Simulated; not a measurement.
# LaBAl2Ru2, a composed functional: a self-consistent calculation at fixed positions

Program: an electronic-structure code (development build), plane waves with its own PAW datasets. The cell is strained, with displaced atoms. It was generated, and needn't be a real material.

## Input

Lengths are in Å, energies in eV and positions fractional. Keys for the starting density, mixing and convergence are left out.

```yaml
crystal:
  lattice:
    - [3.962066, -0.059492, 0.066468]
    - [-0.059492, 4.192317, 0.007646]
    - [0.089371, 0.010281, 5.535152]
  atoms:
    - { symbol: La, position: [0.000626, 0.01281, 0.501602] }
    - { symbol: B, position: [0.999869, 0.003039, 0.012042] }
    - { symbol: Al, position: [0.509652, 0.509803, 0.242506] }
    - { symbol: Al, position: [0.50868, 0.521854, 0.752258] }
    - { symbol: Ru, position: [0.01581, 0.520429, 0.986147], spin: 2.0 }
    - { symbol: Ru, position: [0.492827, 0.005491, 0.990352], spin: 2.0 }
kpoints:
  mp_grid: { grid: [3, 3, 2], shift: [0, 0, 0] }
magnetization:
  spin_polarized: true
scf:
  occupations: { method: cold, width: 0.016 }
hamiltonian:
  pseudopotentials: { kind: paw }
  xc:
    exchange: pbe
    correlation: pbe
    exx: [{ coeff: 0.392, omega: 0.505 }, { coeff: 0.081 }]
basis:
  ecutwfc: 420
```

## Result

The hybrid ran on the mesh above. Its free energy and density were then corrected to a 5×4×3 mesh, by adding the change that a PBE run showed between the two meshes.

- Free energy: -19255.6922 eV per cell, -3209.2820 eV per atom (its zero depends on the PAW datasets)
- Valence electrons: 52
- k-points at the start of the run: 10
- Spin: collinear
- Total spin moment of the cell: about 0.0 μB

Electrons near each atom are the smooth valence density's integral over a sphere (radii in Å: La 1.40, B 1.15, Al 1.40, Ru 1.40). The spheres may overlap, only waves up to 11 Å⁻¹ are summed, and the values aren't ionic charges. The spin moments are the program's own, from other spheres that don't overlap.

| Atom | Electrons | Spin moment, μB |
|---|---|---|
| La 1 | 8.25 | 0.00 |
| B 2 | 3.41 | 0.00 |
| Al 3 | 2.59 | 0.00 |
| Al 4 | 2.79 | 0.00 |
| Ru 5 | 15.81 | -0.01 |
| Ru 6 | 15.86 | 0.06 |

Long-wave Fourier components of the smooth valence density, as its integral over the cell times exp(-iG·r), in electrons:

| h k l | d, Å | Re | Im |
|---|---|---|---|
| 0 0 1 | 5.533 | 22.0 | 1.95 |
| 0 1 0 | 4.191 | 5.67 | 0.89 |
| 1 0 0 | 3.959 | 5.38 | -1.61 |
| 0 1 1 | 3.348 | -3.25 | 1.01 |
| 0 1 -1 | 3.334 | -2.91 | 1.71 |
| 1 0 1 | 3.271 | -3.04 | -1.30 |
| 1 0 -1 | 3.171 | -3.12 | -1.66 |
| 1 -1 0 | 2.921 | -12.9 | -0.69 |
| 1 1 0 | 2.837 | -12.6 | 1.53 |
| 0 0 2 | 2.766 | 21.4 | 2.36 |
| 1 -1 1 | 2.606 | -18.6 | -2.40 |
| 1 -1 -1 | 2.561 | -18.2 | 0.15 |
| 1 1 1 | 2.552 | -18.0 | 0.76 |
| 1 1 -1 | 2.498 | -17.2 | 3.10 |

This state isn't known to be the ground state.
